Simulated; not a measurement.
# TmPb3, r2SCANh: a self-consistent calculation at fixed positions

Program: an electronic-structure code (development build), plane waves with its own PAW datasets. The cell matches entry 1522333 of the Crystallography Open Database, at 0.991 times its volume per atom.

## Input

Lengths are in Å, energies in eV and positions fractional. Keys for the starting density, mixing and convergence are left out.

```yaml
crystal:
  lattice:
    - [4.77924201, 0.0, 0.0]
    - [0.0, 4.77924201, 0.0]
    - [0.0, 0.0, 4.77924201]
  atoms:
    - { symbol: Tm, position: [0.0, 0.0, 0.0], spin: 2.0 }
    - { symbol: Pb, position: [0.0, 0.5, 0.5], spin: 0.0 }
    - { symbol: Pb, position: [0.5, 0.0, 0.5], spin: 0.0 }
    - { symbol: Pb, position: [0.5, 0.5, 0.0], spin: 0.0 }
kpoints:
  mp_grid: { grid: [2, 2, 2], shift: [0, 0, 0] }
magnetization:
  spin_polarized: true
scf:
  occupations: { method: fermi_dirac }
hamiltonian:
  pseudopotentials: { kind: paw }
  xc: r2scanh
basis:
  ecutwfc: 500
```

## Result

The hybrid ran on the mesh above. Its free energy and density were then corrected to a 4×4×4 mesh, by adding the change that an r2SCAN run showed between the two meshes.

- Free energy: -48681.6957 eV per cell, -12170.4239 eV per atom (its zero depends on the PAW datasets)
- Valence electrons: 65
- Spin: collinear
- Total spin moment of the cell: about 1.5 μB

Electrons near each atom are the smooth valence density's integral over a sphere (radii in Å: Tm 1.40, Pb 1.40). The spheres may overlap, only waves up to 11 Å⁻¹ are summed, and the values aren't ionic charges. The spin moments are the program's own, from other spheres that don't overlap.

| Atom | Electrons | Spin moment, μB |
|---|---|---|
| Tm 1 | 20.76 | 1.58 |
| Pb 2 | 12.08 | 0.10 |
| Pb 3 | 12.07 | -0.15 |
| Pb 4 | 12.07 | -0.14 |

Long-wave Fourier components of the smooth valence density, as its integral over the cell times exp(-iG·r), in electrons:

| h k l | d, Å | Re | Im |
|---|---|---|---|
| 0 0 1 | 4.779 | 8.53 | 0.00 |
| 0 1 0 | 4.779 | 8.53 | 0.00 |
| 1 0 0 | 4.779 | 8.53 | 0.00 |
| 0 1 1 | 3.379 | 8.22 | 0.00 |
| 0 1 -1 | 3.379 | 8.22 | 0.00 |
| 1 0 1 | 3.379 | 8.20 | 0.00 |
| 1 0 -1 | 3.379 | 8.19 | 0.00 |
| 1 1 0 | 3.379 | 8.19 | 0.00 |
| 1 -1 0 | 3.379 | 8.19 | 0.00 |
| 1 1 1 | 2.759 | 35.4 | 0.00 |
| 1 1 -1 | 2.759 | 35.3 | 0.00 |
| 1 -1 1 | 2.759 | 35.4 | 0.00 |
| 1 -1 -1 | 2.759 | 35.3 | 0.00 |
| 0 0 2 | 2.390 | 30.4 | 0.00 |

This state isn't known to be the ground state. A hybrid can settle in a wrong state on a partly filled d or f shell, so these values are doubtful.
